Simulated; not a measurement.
# InYAg2, PBE: a self-consistent calculation at fixed positions

Program: an electronic-structure code (development build), plane waves with its own PAW datasets. The cell is disordered. It was generated, and needn't be a real material.

## Input

Lengths are in Å, energies in eV and positions fractional. Keys for the starting density, mixing and convergence are left out.

```yaml
crystal:
  lattice:
    - [4.769969, 0.319637, -0.34659]
    - [-0.365459, 4.231036, -0.531536]
    - [0.325303, 0.007258, 4.387885]
  atoms:
    - { symbol: In, position: [0.228161, 0.429205, 0.845232] }
    - { symbol: "Y", position: [0.723287, 0.847674, 0.819703] }
    - { symbol: Ag, position: [0.302826, 0.88435, 0.324735] }
    - { symbol: Ag, position: [0.910259, 0.339782, 0.334597] }
kpoints:
  mp_grid: { grid: [4, 4, 4], shift: [0.5, 0.5, 0.0] }
magnetization:
  spin_polarized: false
scf:
  occupations: { method: fermi_dirac }
  lower_state_search: "off"
hamiltonian:
  pseudopotentials: { kind: paw }
  xc: pbe
basis:
  ecutwfc: 420
```

## Result

- Free energy: -24627.7925 eV per cell, -6156.9481 eV per atom (its zero depends on the PAW datasets)
- Energy extrapolated to zero smearing: -24627.7492 eV per cell
- Valence electrons: 62
- k-points at the start of the run: 32
- Spin: not polarised

Electrons near each atom are the smooth valence density's integral over a sphere (radii in Å: In 1.40, Y 1.40, Ag 1.40). The spheres may overlap, only waves up to 11 Å⁻¹ are summed, and the values aren't ionic charges.

| Atom | Electrons |
|---|---|
| In 1 | 11.63 |
| Y 2 | 8.86 |
| Ag 3 | 18.12 |
| Ag 4 | 18.18 |

Long-wave Fourier components of the smooth valence density, as the integral over the cell of the density times exp(-iG·r), in electrons:

| h k l | d, Å | Re | Im |
|---|---|---|---|
| 1 0 0 | 4.793 | 8.35 | -8.99 |
| 0 0 1 | 4.363 | -6.21 | -12.4 |
| 0 1 0 | 4.244 | -1.35 | -1.06 |
| 0 1 -1 | 3.259 | -0.52 | 7.58 |
| 1 0 1 | 3.227 | -7.04 | -5.78 |
| 1 0 -1 | 3.226 | 0.03 | 5.69 |
| 1 -1 0 | 3.193 | -17.1 | 10.7 |
| 1 1 0 | 3.162 | -4.21 | -16.2 |
| 0 1 1 | 2.864 | -6.03 | -3.78 |
| 1 -1 1 | 2.705 | 3.35 | 27.8 |
| 1 1 -1 | 2.685 | 20.0 | 25.4 |
| 1 -1 -1 | 2.466 | 19.5 | -16.1 |
| 1 1 1 | 2.451 | -28.9 | 3.66 |
| 2 0 0 | 2.397 | -13.0 | 12.9 |

This state isn't known to be the ground state.
